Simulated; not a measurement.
# Y2Zn6Ge3, a composed functional: a self-consistent calculation at fixed positions

Program: an electronic-structure code (development build), plane waves with its own PAW datasets. The cell is a known structure type with other elements put in, then strained and with its atoms displaced. It was generated, and needn't be a real material.

## Input

Lengths are in Å, energies in eV and positions fractional. Keys for the starting density, mixing and convergence are left out.

```yaml
crystal:
  lattice:
    - [3.746935, 6.476986, -0.452081]
    - [-3.816545, 6.517175, -0.232864]
    - [-0.116321, -0.209837, 4.061797]
  atoms:
    - { symbol: "Y", position: [0.353746, 0.313173, 0.982617] }
    - { symbol: "Y", position: [0.673463, 0.672022, 0.989938] }
    - { symbol: Zn, position: [0.699124, 0.271023, 0.512279] }
    - { symbol: Zn, position: [0.301796, 0.002683, 0.487723] }
    - { symbol: Zn, position: [0.008732, 0.705522, 0.453974] }
    - { symbol: Ge, position: [0.377505, 0.621643, 0.488085] }
    - { symbol: Ge, position: [0.621017, 0.991333, 0.49944] }
    - { symbol: Ge, position: [0.959546, 0.400088, 0.468338] }
    - { symbol: Zn, position: [0.202541, 0.792172, 0.98763] }
    - { symbol: Zn, position: [0.776838, 0.000171, 0.968785] }
    - { symbol: Zn, position: [0.978541, 0.192397, 0.987078] }
kpoints:
  mp_grid: { grid: [3, 3, 5], shift: [0.0, 0.0, 0.0] }
magnetization:
  spin_polarized: false
scf:
  occupations: { method: fermi_dirac }
  lower_state_search: "off"
hamiltonian:
  pseudopotentials: { kind: paw }
  xc:
    exchange: { pbe: { weight: 1.0, kappa: 0.681, mu: 0.1706 } }
    correlation: { pbe: { weight: 1.0, beta: 0.0779 } }
basis:
  ecutwfc: 420
```

## Result

- Free energy: -40194.9071 eV per cell, -3654.0825 eV per atom (its zero depends on the PAW datasets)
- Energy extrapolated to zero smearing: -40194.8622 eV per cell
- Valence electrons: 136
- k-points at the start of the run: 23
- Spin: not polarised

Electrons near each atom are the smooth valence density's integral over a sphere (radii in Å: Y 1.40, Zn 1.40, Ge 1.40). The spheres may overlap, only waves up to 11 Å⁻¹ are summed, and the values aren't ionic charges.

| Atom | Electrons |
|---|---|
| Y 1 | 8.85 |
| Y 2 | 8.92 |
| Zn 3 | 11.45 |
| Zn 4 | 11.30 |
| Zn 5 | 11.35 |
| Ge 6 | 13.22 |
| Ge 7 | 13.46 |
| Ge 8 | 13.12 |
| Zn 9 | 11.45 |
| Zn 10 | 11.74 |
| Zn 11 | 11.45 |

Long-wave Fourier components of the smooth valence density, as its integral over the cell times exp(-iG·r), in electrons:

| h k l | d, Å | Re | Im |
|---|---|---|---|
| 0 1 0 | 6.567 | 9.65 | 1.48 |
| 1 0 0 | 6.481 | 4.19 | 5.19 |
| 1 1 0 | 6.470 | 7.98 | 2.78 |
| 0 0 1 | 4.040 | -19.2 | -1.22 |
| 1 -1 0 | 3.777 | -23.0 | 12.5 |
| 1 2 0 | 3.771 | -16.2 | 13.6 |
| 2 1 0 | 3.721 | -12.0 | -19.9 |
| 1 1 -1 | 3.600 | 9.86 | -2.12 |
| 1 0 -1 | 3.598 | 11.4 | 3.31 |
| 0 1 -1 | 3.444 | 6.49 | -4.86 |
| 0 1 1 | 3.438 | 12.0 | 2.98 |
| 0 2 0 | 3.284 | -6.09 | -4.20 |
| 1 0 1 | 3.281 | 6.48 | -3.36 |
| 1 1 1 | 3.276 | 7.39 | 3.55 |

This state isn't known to be the ground state.
